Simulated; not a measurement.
# Cs2Gd2Zn2Se6, RPBE: a self-consistent calculation at fixed positions

Program: an electronic-structure code (development build), plane waves with its own PAW datasets. The cell is a known structure type with other elements put in, at an estimated volume. It was generated, and needn't be a real material.

## Input

Lengths are in Å, energies in eV and positions fractional. Keys for the starting density, mixing and convergence are left out.

```yaml
crystal:
  lattice:
    - [4.194995, 0.0, 0.0]
    - [2.097497, -7.787565, 0.0]
    - [0.0, 0.0, -10.902689]
  atoms:
    - { symbol: Cs, position: [0.74345, 0.5131, 0.75] }
    - { symbol: Cs, position: [0.25655, 0.4869, 0.25] }
    - { symbol: Gd, position: [0.0, 0.0, 0.0] }
    - { symbol: Gd, position: [0.0, 0.0, 0.5] }
    - { symbol: Zn, position: [0.45395, 0.0921, 0.75] }
    - { symbol: Zn, position: [0.54605, 0.9079, 0.25] }
    - { symbol: Se, position: [0.37718, 0.24564, 0.95603] }
    - { symbol: Se, position: [0.62282, 0.75436, 0.45603] }
    - { symbol: Se, position: [0.62282, 0.75436, 0.04397] }
    - { symbol: Se, position: [0.37718, 0.24564, 0.54397] }
    - { symbol: Se, position: [0.06076, 0.87848, 0.75] }
    - { symbol: Se, position: [0.93924, 0.12152, 0.25] }
kpoints:
  mp_grid: { grid: [5, 3, 2], shift: [0.5, 0.0, 0.0] }
magnetization:
  spin_polarized: false
scf:
  occupations: { method: fermi_dirac, width: 0.0175 }
  lower_state_search: "off"
hamiltonian:
  pseudopotentials: { kind: paw }
  xc: rpbe
basis:
  ecutwfc: 420
```

## Result

- Free energy: -69547.7648 eV per cell, -5795.6471 eV per atom (its zero depends on the PAW datasets)
- Energy extrapolated to zero smearing: -69547.7498 eV per cell
- Valence electrons: 174
- k-points at the start of the run: 16
- Spin: not polarised

Electrons near each atom are the smooth valence density's integral over a sphere (radii in Å: Cs 1.40, Gd 1.40, Zn 1.40, Se 1.40). The spheres may overlap, only waves up to 11 Å⁻¹ are summed, and the values aren't ionic charges.

| Atom | Electrons |
|---|---|
| Cs 1 | 6.71 |
| Cs 2 | 6.71 |
| Gd 3 | 15.79 |
| Gd 4 | 15.79 |
| Zn 5 | 11.14 |
| Zn 6 | 11.14 |
| Se 7 | 15.06 |
| Se 8 | 15.06 |
| Se 9 | 15.06 |
| Se 10 | 15.06 |
| Se 11 | 15.07 |
| Se 12 | 15.07 |

Long-wave Fourier components of the smooth valence density, as its integral over the cell times exp(-iG·r), in electrons:

| h k l | d, Å | Re | Im |
|---|---|---|---|
| 0 1 0 | 7.788 | 59.8 | 0.00 |
| 0 1 1 | 6.337 | 6.54 | 0.00 |
| 0 1 -1 | 6.337 | -6.54 | 0.00 |
| 0 0 2 | 5.451 | 16.2 | 0.00 |
| 0 1 2 | 4.466 | 3.03 | 0.00 |
| 0 1 -2 | 4.466 | 3.03 | 0.00 |
| 1 0 0 | 4.051 | -6.02 | 0.00 |
| 1 1 0 | 4.051 | -6.01 | 0.00 |
| 0 2 0 | 3.894 | -7.50 | 0.00 |
| 1 0 1 | 3.797 | 15.4 | 0.00 |
| 1 0 -1 | 3.797 | -15.4 | 0.00 |
| 1 1 1 | 3.797 | -15.4 | 0.00 |
| 1 1 -1 | 3.797 | 15.4 | 0.00 |
| 0 2 1 | 3.667 | -5.54 | 0.00 |

This state isn't known to be the ground state.
